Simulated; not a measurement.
# H16S8, r2SCAN: a self-consistent calculation at fixed positions

Program: an electronic-structure code (development build), plane waves with its own PAW datasets. The cell is strained, with displaced atoms. It was generated, and needn't be a real material.

## Input

Lengths are in Å, energies in eV and positions fractional. Keys for the starting density, mixing and convergence are left out.

```yaml
crystal:
  lattice:
    - [-0.080003, 5.891937, 5.881417]
    - [5.948448, -0.022695, 5.824108]
    - [6.093539, 0.007778, -5.969198]
  atoms:
    - { symbol: H, position: [0.262999, 0.117158, 0.140405] }
    - { symbol: H, position: [0.231993, 0.634801, 0.113493] }
    - { symbol: H, position: [0.742236, 0.138271, 0.119335] }
    - { symbol: H, position: [0.254837, 0.117591, 0.631962] }
    - { symbol: H, position: [0.760465, 0.62669, 0.117468] }
    - { symbol: H, position: [0.27116, 0.613526, 0.638616] }
    - { symbol: H, position: [0.757196, 0.124664, 0.638391] }
    - { symbol: H, position: [0.764412, 0.628631, 0.635149] }
    - { symbol: H, position: [0.75752, 0.362347, 0.374533] }
    - { symbol: H, position: [0.754519, 0.879275, 0.375151] }
    - { symbol: H, position: [0.2337, 0.380006, 0.365802] }
    - { symbol: H, position: [0.754835, 0.369057, 0.87834] }
    - { symbol: H, position: [0.252311, 0.874043, 0.376762] }
    - { symbol: H, position: [0.749925, 0.890737, 0.873731] }
    - { symbol: H, position: [0.246206, 0.365427, 0.862881] }
    - { symbol: H, position: [0.251479, 0.874605, 0.858811] }
    - { symbol: S, position: [0.996286, 0.003129, 0.99226] }
    - { symbol: S, position: [0.013912, 0.493535, 0.003814] }
    - { symbol: S, position: [0.50484, 0.989358, 0.995398] }
    - { symbol: S, position: [0.995307, 0.993804, 0.498499] }
    - { symbol: S, position: [0.495226, 0.505519, 0.996454] }
    - { symbol: S, position: [0.991962, 0.502396, 0.495852] }
    - { symbol: S, position: [0.493342, 0.998316, 0.492276] }
    - { symbol: S, position: [0.498296, 0.504795, 0.510505] }
kpoints:
  mp_grid: { grid: [3, 3, 3], shift: [0.0, 0.0, 0.5] }
magnetization:
  spin_polarized: false
scf:
  occupations: { method: gaussian, width: 0.0563 }
  lower_state_search: "off"
hamiltonian:
  pseudopotentials: { kind: paw }
  xc: r2scan
basis:
  ecutwfc: 500
```

## Result

- Free energy: -7459.7365 eV per cell, -310.8224 eV per atom (its zero depends on the PAW datasets)
- Energy extrapolated to zero smearing: -7459.7336 eV per cell
- Valence electrons: 64
- k-points at the start of the run: 14
- Spin: not polarised

Electrons near each atom are the smooth valence density's integral over a sphere (radii in Å: H 0.66, S 1.32). The spheres may overlap, only waves up to 11 Å⁻¹ are summed, and the values aren't ionic charges.

| Atom | Electrons |
|---|---|
| H 1 | 0.36 |
| H 2 | 0.36 |
| H 3 | 0.36 |
| H 4 | 0.36 |
| H 5 | 0.36 |
| H 6 | 0.36 |
| H 7 | 0.36 |
| H 8 | 0.36 |
| H 9 | 0.36 |
| H 10 | 0.36 |
| H 11 | 0.36 |
| H 12 | 0.36 |
| H 13 | 0.36 |
| H 14 | 0.36 |
| H 15 | 0.36 |
| H 16 | 0.36 |
| S 17 | 4.79 |
| S 18 | 4.78 |
| S 19 | 4.78 |
| S 20 | 4.79 |
| S 21 | 4.79 |
| S 22 | 4.78 |
| S 23 | 4.78 |
| S 24 | 4.78 |

Long-wave Fourier components of the smooth valence density, as the integral over the cell of the density times exp(-iG·r), in electrons:

| h k l | d, Å | Re | Im |
|---|---|---|---|
| 0 0 1 | 6.921 | 0.12 | 0.57 |
| 1 0 -1 | 6.909 | -0.05 | 0.24 |
| 0 1 0 | 6.822 | 0.14 | 0.55 |
| 1 1 0 | 6.787 | -0.03 | -0.07 |
| 0 1 1 | 6.020 | -0.16 | -0.35 |
| 1 0 0 | 5.907 | 0.14 | -0.16 |
| 1 1 -1 | 5.895 | 0.04 | -0.70 |
| 1 0 -2 | 4.264 | 0.07 | -0.01 |
| 1 -1 -1 | 4.222 | 0.06 | 0.45 |
| 1 1 1 | 4.211 | 0.02 | 1.29 |
| 0 1 -1 | 4.184 | -0.02 | -0.14 |
| 2 1 -1 | 4.162 | 0.04 | 0.39 |
| 1 -1 -2 | 3.642 | 0.20 | 1.40 |
| 0 1 2 | 3.640 | 0.00 | 1.99 |

This state isn't known to be the ground state.
